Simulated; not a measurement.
# Te4Cd4, LDA: a self-consistent calculation at fixed positions

Program: an electronic-structure code (development build), plane waves with its own PAW datasets. The cell is strained, with displaced atoms. It was generated, and needn't be a real material.

## Input

Lengths are in Å, energies in eV and positions fractional. Keys for the starting density, mixing and convergence are left out.

```yaml
crystal:
  lattice:
    - [-3.121817, 3.236934, 6.427221]
    - [2.880771, -3.277611, 6.327036]
    - [3.043688, 3.299666, -0.070431]
  atoms:
    - { symbol: Te, position: [0.165346, 0.107475, 0.542431] }
    - { symbol: Te, position: [0.139347, 0.602844, 0.968949] }
    - { symbol: Te, position: [0.627087, 0.080405, 0.991766] }
    - { symbol: Te, position: [0.655454, 0.582096, 0.49773] }
    - { symbol: Cd, position: [0.030972, 0.988763, 0.976417] }
    - { symbol: Cd, position: [0.995743, 0.500942, 0.472448] }
    - { symbol: Cd, position: [0.515177, 0.004932, 0.451416] }
    - { symbol: Cd, position: [0.516578, 0.493839, 0.088828] }
kpoints:
  mp_grid: { grid: [3, 3, 4], shift: [0.0, 0.5, 0.5] }
magnetization:
  spin_polarized: false
scf:
  occupations: { method: fermi_dirac }
  lower_state_search: "off"
hamiltonian:
  pseudopotentials: { kind: paw }
  xc: lda
basis:
  ecutwfc: 420
```

## Result

- Free energy: -59781.1210 eV per cell, -7472.6401 eV per atom (its zero depends on the PAW datasets)
- Energy extrapolated to zero smearing: -59781.1209 eV per cell
- Valence electrons: 144
- k-points at the start of the run: 18
- Spin: not polarised

Electrons near each atom are the smooth valence density's integral over a sphere (radii in Å: Te 1.40, Cd 1.40). The spheres may overlap, only waves up to 11 Å⁻¹ are summed, and the values aren't ionic charges.

| Atom | Electrons |
|---|---|
| Te 1 | 14.27 |
| Te 2 | 14.21 |
| Te 3 | 14.31 |
| Te 4 | 14.40 |
| Cd 5 | 18.79 |
| Cd 6 | 18.90 |
| Cd 7 | 19.03 |
| Cd 8 | 18.93 |

Long-wave Fourier components of the smooth valence density, as its integral over the cell times exp(-iG·r), in electrons:

| h k l | d, Å | Re | Im |
|---|---|---|---|
| 1 0 0 | 7.341 | -1.74 | -0.62 |
| 0 1 0 | 7.176 | -0.20 | -0.07 |
| 1 1 0 | 6.373 | -5.30 | -1.84 |
| 0 0 1 | 4.473 | -1.48 | -7.94 |
| 1 -1 0 | 4.414 | -1.91 | -9.56 |
| 0 1 -1 | 3.949 | 4.75 | -6.35 |
| 1 0 1 | 3.906 | 7.29 | 11.2 |
| 2 1 0 | 3.865 | 0.07 | -5.68 |
| 1 2 0 | 3.793 | -6.90 | 6.35 |
| 1 0 -1 | 3.739 | -4.31 | -18.4 |
| 1 1 -1 | 3.719 | 53.9 | 38.4 |
| 2 0 0 | 3.671 | 46.9 | -52.5 |
| 0 1 1 | 3.659 | 5.19 | 12.7 |
| 1 1 1 | 3.606 | 53.7 | 38.8 |

This state isn't known to be the ground state.
